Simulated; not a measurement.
# Si2F, r2SCANh: a self-consistent calculation at fixed positions

Program: an electronic-structure code (development build), plane waves with its own PAW datasets. The cell is a known structure type with other elements put in, at an estimated volume. It was generated, and needn't be a real material.

## Input

Lengths are in Å, energies in eV and positions fractional. Keys for the starting density, mixing and convergence are left out.

```yaml
crystal:
  lattice:
    - [1.735075, 3.005235, 0.0]
    - [-1.735075, 3.005235, 0.0]
    - [0.0, 0.0, 3.734775]
  atoms:
    - { symbol: Si, position: [0.3333, 0.3334, 0.5] }
    - { symbol: Si, position: [0.6666, 0.6667, 0.5] }
    - { symbol: F, position: [0.0, 0.0, 0.0] }
kpoints:
  mp_grid: { grid: [4, 4, 3], shift: [0, 0, 0] }
magnetization:
  spin_polarized: false
scf:
  occupations: { method: fermi_dirac }
hamiltonian:
  pseudopotentials: { kind: paw }
  xc: r2scanh
basis:
  ecutwfc: 500
```

## Result

The hybrid ran on the mesh above. Its free energy and density were then corrected to a 6×6×5 mesh, by adding the change that an r2SCAN run showed between the two meshes.

- Free energy: -2082.9932 eV per cell, -694.3311 eV per atom (its zero depends on the PAW datasets)
- Valence electrons: 15
- k-points at the start of the run: 14
- Spin: not polarised

Electrons near each atom are the smooth valence density's integral over a sphere (radii in Å: Si 1.40, F 0.96). The spheres may overlap, only waves up to 11 Å⁻¹ are summed, and the values aren't ionic charges.

| Atom | Electrons |
|---|---|
| Si 1 | 4.25 |
| Si 2 | 4.25 |
| F 3 | 6.68 |

Long-wave Fourier components of the smooth valence density, as its integral over the cell times exp(-iG·r), in electrons:

| h k l | d, Å | Re | Im |
|---|---|---|---|
| 0 0 1 | 3.735 | 2.36 | 0.00 |
| 0 1 0 | 3.005 | 4.43 | 0.00 |
| 1 0 0 | 3.005 | 4.43 | 0.00 |
| 1 1 0 | 3.005 | 4.43 | 0.00 |
| 0 1 1 | 2.341 | 5.19 | 0.00 |
| 0 1 -1 | 2.341 | 5.19 | 0.00 |
| 1 0 1 | 2.341 | 5.19 | 0.00 |
| 1 0 -1 | 2.341 | 5.19 | 0.00 |
| 1 1 1 | 2.341 | 5.19 | 0.00 |
| 1 1 -1 | 2.341 | 5.19 | 0.00 |
| 0 0 2 | 1.867 | 4.19 | 0.00 |
| 1 -1 0 | 1.735 | 2.77 | 0.00 |
| 1 2 0 | 1.735 | 2.77 | 0.00 |
| 2 1 0 | 1.735 | 2.77 | 0.00 |

This state isn't known to be the ground state.
